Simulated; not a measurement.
# CsDyS2, r2SCAN +U with spin-orbit coupling: a self-consistent calculation at fixed positions

Program: an electronic-structure code (development build), plane waves with its own PAW datasets. The cell is a known structure type with other elements put in, then strained and with its atoms displaced. It was generated, and needn't be a real material.

## Input

Lengths are in Å, energies in eV and positions fractional. Keys for the starting density, mixing and convergence are left out.

```yaml
crystal:
  lattice:
    - [2.115364, 3.684662, -0.034666]
    - [-2.04474, 3.643887, 0.023042]
    - [-2.172728, 1.188888, 7.908709]
  atoms:
    - { symbol: Cs, position: [0.050224, 0.947826, 0.065251] }
    - { symbol: Dy, position: [0.57458, 0.944573, 0.475124], spin: 5, spin_axis: [0.49787, 0.86721, -0.00816] }
    - { symbol: S, position: [0.216736, 0.563751, 0.686673] }
    - { symbol: S, position: [0.788467, 0.425403, 0.275314] }
kpoints:
  mp_grid: { grid: [5, 5, 3], shift: [0.0, 0.5, 0.5] }
magnetization:
  noncollinear: true
  spin_orbit: true
scf:
  occupations: { method: fermi_dirac, width: 0.0303 }
hamiltonian:
  pseudopotentials: { kind: paw_fr }
  xc: r2scan
  hubbard:
    projectors: all-electron-ortho-atomic
    sites: [{ species: Dy, l: f, u_eff: 5.21 }]
basis:
  ecutwfc: 500
```

## Result

- Free energy: -18088.3104 eV per cell, -4522.0776 eV per atom (its zero depends on the PAW datasets)
- Energy extrapolated to zero smearing: -18088.3104 eV per cell
- Valence electrons: 41
- k-points at the start of the run: 75
- Spin: spinor wavefunctions
- Total spin moment of the cell: about (2.5, 4.3, 0.0) μB

Electrons near each atom are the smooth valence density's integral over a sphere (radii in Å: Cs 1.40, Dy 1.40, S 1.32). The spheres may overlap, only waves up to 11 Å⁻¹ are summed, and the values aren't ionic charges. The spin moments are the program's own, under a smooth weight round each atom that overlaps its neighbours', so an atom can show some of a neighbour's spin and they needn't add up to the total.

| Atom | Electrons | Spin moment (x, y, z), μB |
|---|---|---|
| Cs 1 | 6.79 | 0.00, 0.00, 0.00 |
| Dy 2 | 17.54 | 2.41, 4.18, -0.04 |
| S 3 | 5.28 | -0.01, -0.03, 0.00 |
| S 4 | 5.49 | -0.01, -0.02, 0.00 |

Eigenvalues of the Hubbard occupation matrices (spin and orbital together):

- Dy 2 4f: 0.00 0.00 0.00 0.01 0.02 0.99 0.99 0.99 0.99 0.99 1.00 1.00 1.00 1.00

Long-wave Fourier components of the smooth valence density, as the integral over the cell of the density times exp(-iG·r), in electrons:

| h k l | d, Å | Re | Im |
|---|---|---|---|
| 0 0 1 | 7.880 | -14.1 | -6.07 |
| 0 0 2 | 3.940 | 10.6 | -0.42 |
| 1 1 0 | 3.622 | -8.22 | 1.72 |
| 1 0 0 | 3.591 | -6.88 | 5.04 |
| 0 1 1 | 3.558 | -9.15 | -7.14 |
| 1 0 -1 | 3.510 | 8.27 | -6.78 |
| 1 1 1 | 3.497 | 10.6 | -1.97 |
| 0 1 0 | 3.412 | 10.3 | 5.64 |
| 1 1 -1 | 3.118 | 20.3 | -2.68 |
| 0 1 2 | 3.097 | 18.3 | 7.89 |
| 1 0 1 | 3.069 | 19.2 | -5.41 |
| 1 0 -2 | 2.923 | -4.53 | 9.52 |
| 1 1 2 | 2.892 | -8.29 | -3.78 |
| 0 1 -1 | 2.828 | -6.64 | -0.88 |

This state isn't known to be the ground state. An open f shell has many self-consistent states, and a run often ends in a higher one.
